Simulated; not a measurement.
# CsP2Ga2, a composed functional: a self-consistent calculation at fixed positions

Program: an electronic-structure code (development build), plane waves with its own PAW datasets. The cell is a known structure type with other elements put in, then strained and with its atoms displaced. It was generated, and needn't be a real material.

## Input

Lengths are in Å, energies in eV and positions fractional. Keys for the starting density, mixing and convergence are left out.

```yaml
crystal:
  lattice:
    - [-0.006167, 3.847236, 0.014549]
    - [3.830303, -0.006167, 0.088697]
    - [1.750529, 1.894037, -6.961532]
  atoms:
    - { symbol: Cs, position: [0.988235, 0.977888, 0.010343] }
    - { symbol: P, position: [0.768876, 0.241759, 0.515908] }
    - { symbol: P, position: [0.252294, 0.70579, 0.538452] }
    - { symbol: Ga, position: [0.364895, 0.386452, 0.272816] }
    - { symbol: Ga, position: [0.610269, 0.625823, 0.732845] }
kpoints:
  mp_grid: { grid: [5, 5, 3], shift: [0.5, 0.0, 0.5] }
magnetization:
  spin_polarized: false
scf:
  occupations: { method: cold, width: 0.051 }
  lower_state_search: "off"
hamiltonian:
  pseudopotentials: { kind: paw }
  xc: { exchange: pbe, correlation: vwn5 }
basis:
  ecutwfc: 420
```

## Result

- Free energy: -14910.5194 eV per cell, -2982.1039 eV per atom (its zero depends on the PAW datasets)
- Energy extrapolated to zero smearing: -14910.5196 eV per cell
- Valence electrons: 45
- k-points at the start of the run: 38
- Spin: not polarised

Electrons near each atom are the smooth valence density's integral over a sphere (radii in Å: Cs 1.40, P 1.39, Ga 1.40). The spheres may overlap, only waves up to 11 Å⁻¹ are summed, and the values aren't ionic charges.

| Atom | Electrons |
|---|---|
| Cs 1 | 6.79 |
| P 2 | 4.65 |
| P 3 | 4.70 |
| Ga 4 | 12.09 |
| Ga 5 | 12.46 |

Long-wave Fourier components of the smooth valence density, as its integral over the cell times exp(-iG·r), in electrons:

| h k l | d, Å | Re | Im |
|---|---|---|---|
| 0 0 1 | 7.007 | -4.02 | 1.03 |
| 0 1 0 | 3.736 | -11.2 | 1.09 |
| 1 0 0 | 3.717 | -10.1 | -0.81 |
| 1 0 1 | 3.703 | -7.91 | -0.72 |
| 0 1 1 | 3.650 | -7.54 | 0.93 |
| 0 0 2 | 3.504 | -10.7 | -1.36 |
| 0 1 -1 | 3.030 | 17.7 | 0.57 |
| 1 0 -1 | 2.981 | 16.5 | 1.74 |
| 1 0 2 | 2.959 | 18.2 | 0.59 |
| 0 1 2 | 2.896 | 18.4 | -1.16 |
| 1 -1 0 | 2.718 | 16.7 | 2.55 |
| 1 1 1 | 2.709 | 16.4 | 0.94 |
| 1 1 0 | 2.559 | 5.32 | 0.67 |
| 1 -1 1 | 2.558 | 2.60 | -1.40 |

This state isn't known to be the ground state.
